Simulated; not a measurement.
# ZrO2, a composed functional: a self-consistent calculation at fixed positions

Program: an electronic-structure code (development build), plane waves with its own PAW datasets. The cell matches entry 1521753 of the Crystallography Open Database, at 1.029 times its volume per atom.

## Input

Lengths are in Å, energies in eV and positions fractional. Keys for the starting density, mixing and convergence are left out.

```yaml
crystal:
  lattice:
    - [0.0, 2.56943436, 2.56943436]
    - [2.56943436, 0.0, 2.56943436]
    - [2.56943436, 2.56943436, 0.0]
  atoms:
    - { symbol: Zr, position: [0.0, 0.0, 0.0] }
    - { symbol: O, position: [0.25, 0.25, 0.25] }
    - { symbol: O, position: [0.75, 0.75, 0.75] }
kpoints:
  mp_grid: { grid: [6, 6, 6], shift: [0.0, 0.0, 0.0] }
magnetization:
  spin_polarized: false
scf:
  occupations: { method: fermi_dirac }
  lower_state_search: "off"
hamiltonian:
  pseudopotentials: { kind: paw }
  xc: { exchange: rpw86, correlation: pbe }
basis:
  ecutwfc: 420
```

## Result

- Free energy: -5374.7260 eV per cell, -1791.5753 eV per atom (its zero depends on the PAW datasets)
- Energy extrapolated to zero smearing: -5374.7260 eV per cell
- Valence electrons: 24
- k-points at the start of the run: 16
- Spin: not polarised

Electrons near each atom are the smooth valence density's integral over a sphere (radii in Å: Zr 1.40, O 0.95). The spheres may overlap, only waves up to 11 Å⁻¹ are summed, and the values aren't ionic charges.

| Atom | Electrons |
|---|---|
| Zr 1 | 10.06 |
| O 2 | 5.79 |
| O 3 | 5.79 |

Long-wave Fourier components of the smooth valence density, as its integral over the cell times exp(-iG·r), in electrons:

| h k l | d, Å | Re | Im |
|---|---|---|---|
| 0 0 1 | 2.967 | 5.78 | 0.00 |
| 0 1 0 | 2.967 | 5.78 | 0.00 |
| 1 0 0 | 2.967 | 5.78 | 0.00 |
| 1 1 1 | 2.967 | 5.78 | 0.00 |
| 0 1 1 | 2.569 | -3.36 | 0.00 |
| 1 0 1 | 2.569 | -3.36 | 0.00 |
| 1 1 0 | 2.569 | -3.36 | 0.00 |
| 0 1 -1 | 1.817 | 7.89 | 0.00 |
| 1 0 -1 | 1.817 | 7.89 | 0.00 |
| 1 1 2 | 1.817 | 7.89 | 0.00 |
| 1 2 1 | 1.817 | 7.89 | 0.00 |
| 1 -1 0 | 1.817 | 7.89 | 0.00 |
| 2 1 1 | 1.817 | 7.89 | 0.00 |
| 0 1 2 | 1.549 | 1.60 | 0.00 |

This state isn't known to be the ground state.
